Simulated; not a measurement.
# Ga2Cd2As4K4, r2SCAN: a self-consistent calculation at fixed positions

Program: an electronic-structure code (development build), plane waves with its own PAW datasets. The cell is a known structure type with other elements put in, then strained and with its atoms displaced. It was generated, and needn't be a real material.

## Input

Lengths are in Å, energies in eV and positions fractional. Keys for the starting density, mixing and convergence are left out.

```yaml
crystal:
  lattice:
    - [0.10103, -0.051419, 6.74814]
    - [6.794337, -0.051554, 0.103481]
    - [3.289959, 7.639938, -3.380247]
  atoms:
    - { symbol: Ga, position: [0.752698, 0.477063, 0.011006] }
    - { symbol: Ga, position: [0.257618, 0.508454, 0.987174] }
    - { symbol: Cd, position: [0.243723, 0.030715, 0.988799] }
    - { symbol: Cd, position: [0.761212, 0.987674, 0.018183] }
    - { symbol: As, position: [0.580928, 0.607893, 0.189443] }
    - { symbol: As, position: [0.402711, 0.412139, 0.788691] }
    - { symbol: As, position: [0.898456, 0.778509, 0.817456] }
    - { symbol: As, position: [0.082226, 0.198598, 0.186729] }
    - { symbol: K, position: [0.836306, 0.413322, 0.658319] }
    - { symbol: K, position: [0.195886, 0.578261, 0.352514] }
    - { symbol: K, position: [0.670629, 0.047721, 0.373614] }
    - { symbol: K, position: [0.337648, 0.938101, 0.646692] }
kpoints:
  mp_grid: { grid: [3, 3, 3], shift: [0.5, 0.0, 0.0] }
magnetization:
  spin_polarized: false
scf:
  occupations: { method: fermi_dirac }
  lower_state_search: "off"
hamiltonian:
  pseudopotentials: { kind: paw }
  xc: r2scan
basis:
  ecutwfc: 500
```

## Result

- Free energy: -49749.9372 eV per cell, -4145.8281 eV per atom (its zero depends on the PAW datasets)
- Energy extrapolated to zero smearing: -49749.8880 eV per cell
- Valence electrons: 162
- k-points at the start of the run: 14
- Spin: not polarised

Electrons near each atom are the smooth valence density's integral over a sphere (radii in Å: Ga 1.40, Cd 1.40, As 1.40, K 1.40). The spheres may overlap, only waves up to 11 Å⁻¹ are summed, and the values aren't ionic charges.

| Atom | Electrons |
|---|---|
| Ga 1 | 11.98 |
| Ga 2 | 11.95 |
| Cd 3 | 18.65 |
| Cd 4 | 18.64 |
| As 5 | 14.00 |
| As 6 | 14.02 |
| As 7 | 14.01 |
| As 8 | 14.02 |
| K 9 | 7.84 |
| K 10 | 7.83 |
| K 11 | 7.84 |
| K 12 | 7.84 |

Long-wave Fourier components of the smooth valence density, as its integral over the cell times exp(-iG·r), in electrons:

| h k l | d, Å | Re | Im |
|---|---|---|---|
| 0 0 1 | 7.639 | 61.7 | 0.76 |
| 0 1 0 | 6.240 | -2.04 | -0.90 |
| 1 0 -1 | 6.205 | 0.91 | 1.41 |
| 0 1 1 | 6.172 | -0.33 | -5.10 |
| 1 0 0 | 6.137 | 0.22 | -0.28 |
| 1 1 0 | 4.859 | 0.13 | -1.07 |
| 1 -1 -1 | 4.716 | 1.39 | 0.49 |
| 1 1 -1 | 4.140 | 21.3 | 0.81 |
| 0 1 -1 | 4.103 | 11.8 | 2.16 |
| 1 0 -2 | 4.094 | -3.51 | 0.47 |
| 1 1 1 | 4.061 | -20.3 | -5.47 |
| 0 1 2 | 4.046 | 14.1 | -3.66 |
| 1 0 1 | 4.035 | 7.73 | 0.85 |
| 1 -1 -2 | 4.013 | -22.9 | -0.09 |

This state isn't known to be the ground state.
